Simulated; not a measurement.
# Sb6Se9, revPBE: a self-consistent calculation at fixed positions

Program: an electronic-structure code (development build), plane waves with its own PAW datasets. The cell is a slab in vacuum. It was generated, and needn't be a real material.

## Input

Lengths are in Å, energies in eV and positions fractional. Keys for the starting density, mixing and convergence are left out.

```yaml
crystal:
  lattice:
    - [3.95021, 0.0, 0.0]
    - [-1.695092, -9.881502, 0.0]
    - [0.0, 0.0, 20.006654]
  atoms:
    - { symbol: Sb, position: [0.822138, 0.14934, 0.146617] }
    - { symbol: Sb, position: [0.328315, 0.08186, 0.336607] }
    - { symbol: Sb, position: [0.345653, 0.210569, 0.001743] }
    - { symbol: Sb, position: [0.67944, 0.822202, 0.017997] }
    - { symbol: Sb, position: [0.121749, 0.743176, 0.201876] }
    - { symbol: Sb, position: [0.517945, 0.707847, 0.36489] }
    - { symbol: Se, position: [0.978725, 0.361078, 0.043498] }
    - { symbol: Se, position: [0.469624, 0.335391, 0.234624] }
    - { symbol: Se, position: [0.781295, 0.270724, 0.388799] }
    - { symbol: Se, position: [0.521604, 0.60251, 0.137932] }
    - { symbol: Se, position: [0.937396, 0.523876, 0.295985] }
    - { symbol: Se, position: [0.37372, 0.509057, 0.473732] }
    - { symbol: Se, position: [0.298183, 0.003333, 0.086053] }
    - { symbol: Se, position: [0.623664, 0.910606, 0.263166] }
    - { symbol: Se, position: [0.207917, 0.85318, 0.415068] }
kpoints:
  mp_grid: { grid: [5, 2, 1], shift: [0.0, 0.5, 0.0] }
magnetization:
  spin_polarized: false
scf:
  occupations: { method: fermi_dirac, width: 0.0272 }
  lower_state_search: "off"
hamiltonian:
  pseudopotentials: { kind: paw }
  xc: revpbe
basis:
  ecutwfc: 420
```

## Result

- Free energy: -88200.3920 eV per cell, -5880.0261 eV per atom (its zero depends on the PAW datasets)
- Energy extrapolated to zero smearing: -88200.3778 eV per cell
- Valence electrons: 234
- k-points at the start of the run: 5
- Spin: not polarised

Electrons near each atom are the smooth valence density's integral over a sphere (radii in Å: Sb 1.40, Se 1.40). The spheres may overlap, only waves up to 11 Å⁻¹ are summed, and the values aren't ionic charges.

| Atom | Electrons |
|---|---|
| Sb 1 | 12.92 |
| Sb 2 | 12.95 |
| Sb 3 | 13.09 |
| Sb 4 | 12.84 |
| Sb 5 | 12.98 |
| Sb 6 | 13.09 |
| Se 7 | 14.99 |
| Se 8 | 14.70 |
| Se 9 | 14.76 |
| Se 10 | 14.85 |
| Se 11 | 14.79 |
| Se 12 | 14.59 |
| Se 13 | 15.02 |
| Se 14 | 15.06 |
| Se 15 | 15.16 |

Long-wave Fourier components of the smooth valence density, as its integral over the cell times exp(-iG·r), in electrons:

| h k l | d, Å | Re | Im |
|---|---|---|---|
| 0 0 1 | 20.007 | 18.6 | -143 |
| 0 0 2 | 10.003 | 3.51 | 6.16 |
| 0 1 0 | 9.882 | 0.91 | 0.71 |
| 0 1 1 | 8.860 | 24.4 | -18.5 |
| 0 1 -1 | 8.860 | 9.98 | -15.0 |
| 0 1 2 | 7.030 | -5.33 | -13.8 |
| 0 1 -2 | 7.030 | 6.15 | -10.7 |
| 0 0 3 | 6.669 | 28.9 | -39.0 |
| 0 1 3 | 5.528 | 15.7 | -23.0 |
| 0 1 -3 | 5.528 | 21.8 | -3.24 |
| 0 0 4 | 5.002 | 5.86 | -7.53 |
| 0 2 0 | 4.941 | -13.3 | 10.3 |
| 0 2 1 | 4.797 | -12.4 | 3.02 |
| 0 2 -1 | 4.797 | -13.0 | -5.94 |

This state isn't known to be the ground state.
